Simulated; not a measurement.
# Pd3La, PBE0: a self-consistent calculation at fixed positions

Program: an electronic-structure code (development build), plane waves with its own PAW datasets. The cell is a known structure type with other elements put in, then strained and with its atoms displaced. It was generated, and needn't be a real material.

## Input

Lengths are in Å, energies in eV and positions fractional. Keys for the starting density, mixing and convergence are left out.

```yaml
crystal:
  lattice:
    - [4.185741, 0.003676, -0.009309]
    - [0.003676, 4.184985, 0.018049]
    - [-0.009309, 0.018049, 4.183965]
  atoms:
    - { symbol: Pd, position: [0.989169, 0.445777, 0.490838] }
    - { symbol: Pd, position: [0.472581, 0.030168, 0.491218] }
    - { symbol: Pd, position: [0.529902, 0.519632, 0.003695] }
    - { symbol: La, position: [0.943459, 0.049034, 0.011905] }
kpoints:
  mp_grid: { grid: [3, 3, 3], shift: [0, 0, 0] }
magnetization:
  spin_polarized: false
scf:
  occupations: { method: fermi_dirac }
hamiltonian:
  pseudopotentials: { kind: paw }
  xc: pbe0
basis:
  ecutwfc: 420
```

## Result

The hybrid ran on the mesh above. Its free energy and density were then corrected to a 4×4×4 mesh, by adding the change that a PBE run showed between the two meshes.

- Free energy: -27180.5557 eV per cell, -6795.1389 eV per atom (its zero depends on the PAW datasets)
- Valence electrons: 65
- k-points at the start of the run: 14
- Spin: not polarised

Electrons near each atom are the smooth valence density's integral over a sphere (radii in Å: Pd 1.40, La 1.40). The spheres may overlap, only waves up to 11 Å⁻¹ are summed, and the values aren't ionic charges.

| Atom | Electrons |
|---|---|
| Pd 1 | 17.47 |
| Pd 2 | 17.40 |
| Pd 3 | 17.42 |
| La 4 | 8.47 |

Long-wave Fourier components of the smooth valence density, as its integral over the cell times exp(-iG·r), in electrons:

| h k l | d, Å | Re | Im |
|---|---|---|---|
| 1 0 0 | 4.186 | -8.04 | 3.40 |
| 0 1 0 | 4.185 | -7.70 | -7.65 |
| 0 0 1 | 4.184 | -8.08 | -2.43 |
| 0 1 1 | 2.972 | -8.66 | 6.29 |
| 1 0 -1 | 2.966 | -7.95 | 4.80 |
| 1 1 0 | 2.962 | -7.25 | -7.82 |
| 1 -1 0 | 2.957 | -7.32 | 0.70 |
| 1 0 1 | 2.953 | -7.76 | 4.68 |
| 0 1 -1 | 2.946 | -7.82 | 6.28 |
| 1 -1 -1 | 2.425 | 29.5 | 1.02 |
| 1 1 1 | 2.421 | 29.5 | 1.47 |
| 1 1 -1 | 2.414 | 30.0 | 0.18 |
| 1 -1 1 | 2.404 | 29.4 | 2.31 |
| 2 0 0 | 2.093 | 23.9 | 1.88 |

This state isn't known to be the ground state.
